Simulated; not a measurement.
# Mg2Se6Ni2, PBE: a self-consistent calculation at fixed positions

Program: an electronic-structure code (development build), plane waves with its own PAW datasets. The cell is a known structure type with other elements put in, then strained and with its atoms displaced. It was generated, and needn't be a real material.

## Input

Lengths are in Å, energies in eV and positions fractional. Keys for the starting density, mixing and convergence are left out.

```yaml
crystal:
  lattice:
    - [6.549948, 0.004925, -0.011141]
    - [-3.270709, 5.579138, 0.027347]
    - [-0.014554, -3.694633, 6.713131]
  atoms:
    - { symbol: Mg, position: [0.189561, 0.368365, 0.494393] }
    - { symbol: Mg, position: [0.826999, 0.700743, 0.516689] }
    - { symbol: Se, position: [0.411838, 0.158695, 0.252558] }
    - { symbol: Se, position: [0.115317, 0.552473, 0.255061] }
    - { symbol: Se, position: [0.755013, 0.855367, 0.248598] }
    - { symbol: Se, position: [0.601599, 0.842612, 0.734241] }
    - { symbol: Se, position: [0.903296, 0.500317, 0.758881] }
    - { symbol: Se, position: [0.271415, 0.241531, 0.797209] }
    - { symbol: Ni, position: [0.448199, 0.872064, 0.354289] }
    - { symbol: Ni, position: [0.5605, 0.141616, 0.646529] }
kpoints:
  mp_grid: { grid: [4, 4, 3], shift: [0.0, 0.0, 0.0] }
magnetization:
  spin_polarized: false
scf:
  occupations: { method: fermi_dirac }
  lower_state_search: "off"
hamiltonian:
  pseudopotentials: { kind: paw }
  xc: pbe
basis:
  ecutwfc: 420
```

## Result

- Free energy: -48342.3055 eV per cell, -4834.2305 eV per atom (its zero depends on the PAW datasets)
- Energy extrapolated to zero smearing: -48342.1634 eV per cell
- Valence electrons: 152
- k-points at the start of the run: 26
- Spin: not polarised

Electrons near each atom are the smooth valence density's integral over a sphere (radii in Å: Mg 1.40, Se 1.40, Ni 1.38). The spheres may overlap, only waves up to 11 Å⁻¹ are summed, and the values aren't ionic charges.

| Atom | Electrons |
|---|---|
| Mg 1 | 8.87 |
| Mg 2 | 8.91 |
| Se 3 | 14.84 |
| Se 4 | 15.38 |
| Se 5 | 14.98 |
| Se 6 | 14.97 |
| Se 7 | 15.08 |
| Se 8 | 14.78 |
| Ni 9 | 18.62 |
| Ni 10 | 18.14 |

Long-wave Fourier components of the smooth valence density, as its integral over the cell times exp(-iG·r), in electrons:

| h k l | d, Å | Re | Im |
|---|---|---|---|
| 0 0 1 | 6.728 | -35.3 | -0.03 |
| 1 -1 0 | 5.447 | -17.7 | 4.21 |
| 1 0 0 | 5.445 | -26.1 | 0.30 |
| 0 1 -1 | 5.369 | -29.3 | 3.03 |
| 1 0 -1 | 4.930 | 27.6 | -3.84 |
| 1 -1 1 | 4.912 | 20.4 | 1.08 |
| 0 1 0 | 4.900 | 10.4 | 2.43 |
| 1 -1 -1 | 3.775 | 1.76 | -7.92 |
| 1 0 1 | 3.766 | -2.66 | -3.52 |
| 0 1 -2 | 3.728 | 0.12 | 0.49 |
| 0 0 2 | 3.364 | -60.1 | 5.40 |
| 1 0 -2 | 3.284 | -4.50 | -3.71 |
| 0 1 1 | 3.283 | 15.5 | -13.0 |
| 2 -1 0 | 3.275 | 9.93 | 0.52 |

This state isn't known to be the ground state.
